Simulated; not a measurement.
# YBr6LiCs2, PBE: a self-consistent calculation at fixed positions

Program: an electronic-structure code (development build), plane waves with its own PAW datasets. The cell is a known structure type with other elements put in, then strained and with its atoms displaced. It was generated, and needn't be a real material.

## Input

Lengths are in Å, energies in eV and positions fractional. Keys for the starting density, mixing and convergence are left out.

```yaml
crystal:
  lattice:
    - [-0.035493, 5.51297, 5.622379]
    - [5.374733, -0.000755, 5.587642]
    - [5.403942, 5.507441, -0.029964]
  atoms:
    - { symbol: "Y", position: [0.974389, 0.012729, 0.988773] }
    - { symbol: Br, position: [0.78694, 0.280907, 0.238179] }
    - { symbol: Br, position: [0.324675, 0.706907, 0.200278] }
    - { symbol: Br, position: [0.215637, 0.711883, 0.759135] }
    - { symbol: Br, position: [0.773503, 0.226668, 0.725678] }
    - { symbol: Br, position: [0.274698, 0.221621, 0.773063] }
    - { symbol: Br, position: [0.707532, 0.744406, 0.266837] }
    - { symbol: Li, position: [0.44935, 0.545132, 0.515483] }
    - { symbol: Cs, position: [0.278509, 0.249545, 0.225821] }
    - { symbol: Cs, position: [0.737408, 0.736967, 0.823277] }
kpoints:
  mp_grid: { grid: [3, 3, 3], shift: [0.0, 0.5, 0.0] }
magnetization:
  spin_polarized: false
scf:
  occupations: { method: fermi_dirac }
  lower_state_search: "off"
hamiltonian:
  pseudopotentials: { kind: paw }
  xc: pbe
basis:
  ecutwfc: 420
```

## Result

- Free energy: -32111.0543 eV per cell, -3211.1054 eV per atom (its zero depends on the PAW datasets)
- Energy extrapolated to zero smearing: -32111.0543 eV per cell
- Valence electrons: 74
- k-points at the start of the run: 14
- Spin: not polarised

Electrons near each atom are the smooth valence density's integral over a sphere (radii in Å: Y 1.40, Br 1.40, Li 1.40, Cs 1.40). The spheres may overlap, only waves up to 11 Å⁻¹ are summed, and the values aren't ionic charges.

| Atom | Electrons |
|---|---|
| Y 1 | 8.74 |
| Br 2 | 6.11 |
| Br 3 | 6.13 |
| Br 4 | 6.16 |
| Br 5 | 6.15 |
| Br 6 | 6.10 |
| Br 7 | 6.11 |
| Li 8 | 2.80 |
| Cs 9 | 6.69 |
| Cs 10 | 6.72 |

Long-wave Fourier components of the smooth valence density, as the integral over the cell of the density times exp(-iG·r), in electrons:

| h k l | d, Å | Re | Im |
|---|---|---|---|
| 1 0 0 | 6.392 | 2.93 | 1.05 |
| 0 0 1 | 6.383 | 12.3 | 0.39 |
| 0 1 0 | 6.339 | 3.44 | -0.06 |
| 1 1 1 | 6.337 | -1.98 | 1.43 |
| 1 1 0 | 5.620 | 8.35 | -1.90 |
| 1 0 1 | 5.511 | 8.90 | 5.04 |
| 0 1 1 | 5.407 | 8.33 | 4.41 |
| 2 1 1 | 3.936 | 8.05 | 1.52 |
| 0 1 -1 | 3.933 | 8.44 | -1.43 |
| 1 0 -1 | 3.919 | 7.46 | -3.30 |
| 1 2 1 | 3.874 | 9.92 | -0.08 |
| 1 -1 0 | 3.862 | 9.48 | 5.92 |
| 1 1 2 | 3.857 | 8.45 | -5.31 |
| 2 1 0 | 3.383 | 11.1 | 1.81 |

This state isn't known to be the ground state.
